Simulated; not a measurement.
# Ag6Se4Rb2, PBE: a self-consistent calculation at fixed positions

Program: an electronic-structure code (development build), plane waves with its own PAW datasets. The cell is strained, with displaced atoms. It was generated, and needn't be a real material.

## Input

Lengths are in Å, energies in eV and positions fractional. Keys for the starting density, mixing and convergence are left out.

```yaml
crystal:
  lattice:
    - [-0.102139, 4.377685, 0.062479]
    - [8.663608, -2.381834, 0.331562]
    - [3.360421, -0.197947, -7.939627]
  atoms:
    - { symbol: Ag, position: [0.081877, 0.145641, 0.587605] }
    - { symbol: Ag, position: [0.995034, 0.917955, 0.37471] }
    - { symbol: Se, position: [0.560474, 0.037807, 0.756154] }
    - { symbol: Se, position: [0.441369, 0.965952, 0.240916] }
    - { symbol: Ag, position: [0.518186, 0.189074, 0.321765] }
    - { symbol: Ag, position: [0.381561, 0.787438, 0.66648] }
    - { symbol: Ag, position: [0.694566, 0.373343, 0.577816] }
    - { symbol: Ag, position: [0.325907, 0.626638, 0.454843] }
    - { symbol: Se, position: [0.22533, 0.385759, 0.304373] }
    - { symbol: Se, position: [0.820468, 0.587279, 0.706385] }
    - { symbol: Rb, position: [0.154144, 0.27837, 0.962953] }
    - { symbol: Rb, position: [0.836414, 0.725978, 0.001149] }
kpoints:
  mp_grid: { grid: [4, 3, 3], shift: [0.0, 0.5, 0.5] }
magnetization:
  spin_polarized: false
scf:
  occupations: { method: fermi_dirac }
  lower_state_search: "off"
hamiltonian:
  pseudopotentials: { kind: paw }
  xc: pbe
basis:
  ecutwfc: 420
```

## Result

- Free energy: -73957.1927 eV per cell, -6163.0994 eV per atom (its zero depends on the PAW datasets)
- Energy extrapolated to zero smearing: -73957.1883 eV per cell
- Valence electrons: 196
- k-points at the start of the run: 19
- Spin: not polarised

Electrons near each atom are the smooth valence density's integral over a sphere (radii in Å: Ag 1.40, Se 1.40, Rb 1.40). The spheres may overlap, only waves up to 11 Å⁻¹ are summed, and the values aren't ionic charges.

| Atom | Electrons |
|---|---|
| Ag 1 | 18.14 |
| Ag 2 | 18.29 |
| Se 3 | 15.09 |
| Se 4 | 15.49 |
| Ag 5 | 18.30 |
| Ag 6 | 18.11 |
| Ag 7 | 18.06 |
| Ag 8 | 17.95 |
| Se 9 | 15.07 |
| Se 10 | 15.08 |
| Rb 11 | 7.47 |
| Rb 12 | 7.46 |

Long-wave Fourier components of the smooth valence density, as its integral over the cell times exp(-iG·r), in electrons:

| h k l | d, Å | Re | Im |
|---|---|---|---|
| 0 0 1 | 8.071 | -69.6 | 1.56 |
| 0 1 0 | 8.070 | 14.9 | -6.93 |
| 0 1 1 | 7.077 | -10.9 | -7.11 |
| 0 1 -1 | 4.912 | 17.8 | 15.2 |
| 1 -1 0 | 4.254 | -12.6 | -7.05 |
| 0 1 2 | 4.253 | -23.2 | 8.94 |
| 0 2 1 | 4.253 | 22.3 | -2.11 |
| 1 0 0 | 4.188 | -20.4 | -15.6 |
| 0 0 2 | 4.035 | -24.8 | -0.61 |
| 0 2 0 | 4.035 | -0.85 | -4.17 |
| 1 -1 -1 | 3.970 | 1.75 | 12.2 |
| 1 0 1 | 3.813 | -22.6 | 15.4 |
| 1 0 -1 | 3.628 | 29.5 | 7.86 |
| 1 -1 1 | 3.586 | 3.29 | -12.1 |

This state isn't known to be the ground state.
